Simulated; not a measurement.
# Bi2O3SBr2Sr2, PBEsol: a self-consistent calculation at fixed positions

Program: an electronic-structure code (development build), plane waves with its own PAW datasets. The cell is a crystal's, with a point defect. It was generated, and needn't be a real material.

## Input

Lengths are in Å, energies in eV and positions fractional. Keys for the starting density, mixing and convergence are left out.

```yaml
crystal:
  lattice:
    - [5.929718, -0.064224, -0.009091]
    - [3.036263, -6.808318, 0.051264]
    - [0.008899, 0.04914, -5.810654]
  atoms:
    - { symbol: Bi, position: [0.058225, 0.824485, 0.765766] }
    - { symbol: Bi, position: [0.924586, 0.131978, 0.229974] }
    - { symbol: O, position: [0.261776, 0.990817, 0.991059] }
    - { symbol: O, position: [0.747628, 0.99379, 0.508165] }
    - { symbol: S, position: [0.760145, 0.996558, 0.971939] }
    - { symbol: O, position: [0.250151, 0.014931, 0.504104] }
    - { symbol: Br, position: [0.746095, 0.512885, 0.771147] }
    - { symbol: Br, position: [0.248403, 0.469972, 0.262668] }
    - { symbol: Sr, position: [0.410344, 0.202602, 0.737109] }
    - { symbol: Sr, position: [0.608713, 0.813689, 0.250168] }
kpoints:
  mp_grid: { grid: [4, 3, 3], shift: [0.0, 0.0, 0.0] }
magnetization:
  spin_polarized: false
scf:
  occupations: { method: cold, width: 0.2278 }
  lower_state_search: "off"
hamiltonian:
  pseudopotentials: { kind: paw }
  xc: pbesol
basis:
  ecutwfc: 420
```

## Result

- Free energy: -39512.8157 eV per cell, -3951.2816 eV per atom (its zero depends on the PAW datasets)
- Energy extrapolated to zero smearing: -39512.8157 eV per cell
- Valence electrons: 88
- k-points at the start of the run: 19
- Spin: not polarised

Electrons near each atom are the smooth valence density's integral over a sphere (radii in Å: Bi 1.40, O 0.95, S 1.32, Br 1.40, Sr 1.40). The spheres may overlap, only waves up to 11 Å⁻¹ are summed, and the values aren't ionic charges.

| Atom | Electrons |
|---|---|
| Bi 1 | 13.02 |
| Bi 2 | 12.87 |
| O 3 | 5.56 |
| O 4 | 5.62 |
| S 5 | 6.24 |
| O 6 | 5.52 |
| Br 7 | 6.03 |
| Br 8 | 6.03 |
| Sr 9 | 8.21 |
| Sr 10 | 8.18 |

Long-wave Fourier components of the smooth valence density, as its integral over the cell times exp(-iG·r), in electrons:

| h k l | d, Å | Re | Im |
|---|---|---|---|
| 0 1 0 | 6.774 | 30.7 | 1.16 |
| 0 0 1 | 5.810 | 1.43 | 1.61 |
| 1 1 0 | 5.475 | 5.42 | 4.09 |
| 1 0 0 | 5.389 | 9.09 | 0.89 |
| 0 1 -1 | 4.447 | 5.90 | 2.89 |
| 0 1 1 | 4.374 | -6.52 | -0.29 |
| 1 1 -1 | 3.992 | 12.1 | -1.89 |
| 1 1 1 | 3.977 | -5.79 | -2.93 |
| 1 0 1 | 3.970 | 8.50 | -0.03 |
| 1 0 -1 | 3.932 | -3.79 | 0.11 |
| 1 2 0 | 3.630 | 4.49 | -1.36 |
| 1 -1 0 | 3.556 | 7.47 | -1.73 |
| 0 2 0 | 3.387 | 10.2 | 0.04 |
| 1 2 -1 | 3.095 | 32.3 | 2.63 |

This state isn't known to be the ground state.
